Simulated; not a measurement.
# Ba2BiYBr6, a composed functional: a self-consistent calculation at fixed positions

Program: an electronic-structure code (development build), plane waves with its own PAW datasets. The cell is a known structure type with other elements put in, at an estimated volume. It was generated, and needn't be a real material.

## Input

Lengths are in Å, energies in eV and positions fractional. Keys for the starting density, mixing and convergence are left out.

```yaml
crystal:
  lattice:
    - [0.0, 5.27021, 5.27021]
    - [5.27021, 0.0, 5.27021]
    - [5.27021, 5.27021, 0.0]
  atoms:
    - { symbol: Ba, position: [0.25, 0.25, 0.25] }
    - { symbol: Ba, position: [0.75, 0.75, 0.75] }
    - { symbol: Bi, position: [0.0, 0.0, 0.0] }
    - { symbol: "Y", position: [0.5, 0.5, 0.5] }
    - { symbol: Br, position: [0.754, 0.246, 0.246] }
    - { symbol: Br, position: [0.246, 0.754, 0.246] }
    - { symbol: Br, position: [0.246, 0.754, 0.754] }
    - { symbol: Br, position: [0.754, 0.246, 0.754] }
    - { symbol: Br, position: [0.246, 0.246, 0.754] }
    - { symbol: Br, position: [0.754, 0.754, 0.246] }
kpoints:
  mp_grid: { grid: [3, 3, 3], shift: [0.0, 0.0, 0.0] }
magnetization:
  spin_polarized: false
scf:
  occupations: { method: fermi_dirac }
  lower_state_search: "off"
hamiltonian:
  pseudopotentials: { kind: paw }
  xc: { exchange: { slater: 0.66, b88: 0.34 }, correlation: pbe }
basis:
  ecutwfc: 420
```

## Result

- Free energy: -43725.0247 eV per cell, -4372.5025 eV per atom (its zero depends on the PAW datasets)
- Energy extrapolated to zero smearing: -43724.8883 eV per cell
- Valence electrons: 88
- k-points at the start of the run: 4
- Spin: not polarised

Electrons near each atom are the smooth valence density's integral over a sphere (radii in Å: Ba 1.40, Bi 1.40, Y 1.40, Br 1.40). The spheres may overlap, only waves up to 11 Å⁻¹ are summed, and the values aren't ionic charges.

| Atom | Electrons |
|---|---|
| Ba 1 | 7.31 |
| Ba 2 | 7.31 |
| Bi 3 | 13.14 |
| Y 4 | 9.24 |
| Br 5 | 6.20 |
| Br 6 | 6.20 |
| Br 7 | 6.20 |
| Br 8 | 6.20 |
| Br 9 | 6.20 |
| Br 10 | 6.20 |

Long-wave Fourier components of the smooth valence density, as its integral over the cell times exp(-iG·r), in electrons:

| h k l | d, Å | Re | Im |
|---|---|---|---|
| 0 0 1 | 6.085 | 4.39 | 0.00 |
| 0 1 0 | 6.085 | 4.39 | 0.00 |
| 1 0 0 | 6.085 | 4.39 | 0.00 |
| 1 1 1 | 6.085 | 4.39 | 0.00 |
| 0 1 1 | 5.270 | 17.4 | 0.00 |
| 1 0 1 | 5.270 | 17.4 | 0.00 |
| 1 1 0 | 5.270 | 17.4 | 0.00 |
| 0 1 -1 | 3.727 | 17.7 | 0.00 |
| 1 0 -1 | 3.727 | 17.7 | 0.00 |
| 1 1 2 | 3.727 | 17.7 | 0.00 |
| 1 2 1 | 3.727 | 17.7 | 0.00 |
| 1 -1 0 | 3.727 | 17.7 | 0.00 |
| 2 1 1 | 3.727 | 17.7 | 0.00 |
| 0 1 2 | 3.178 | 2.55 | 0.00 |

This state isn't known to be the ground state.
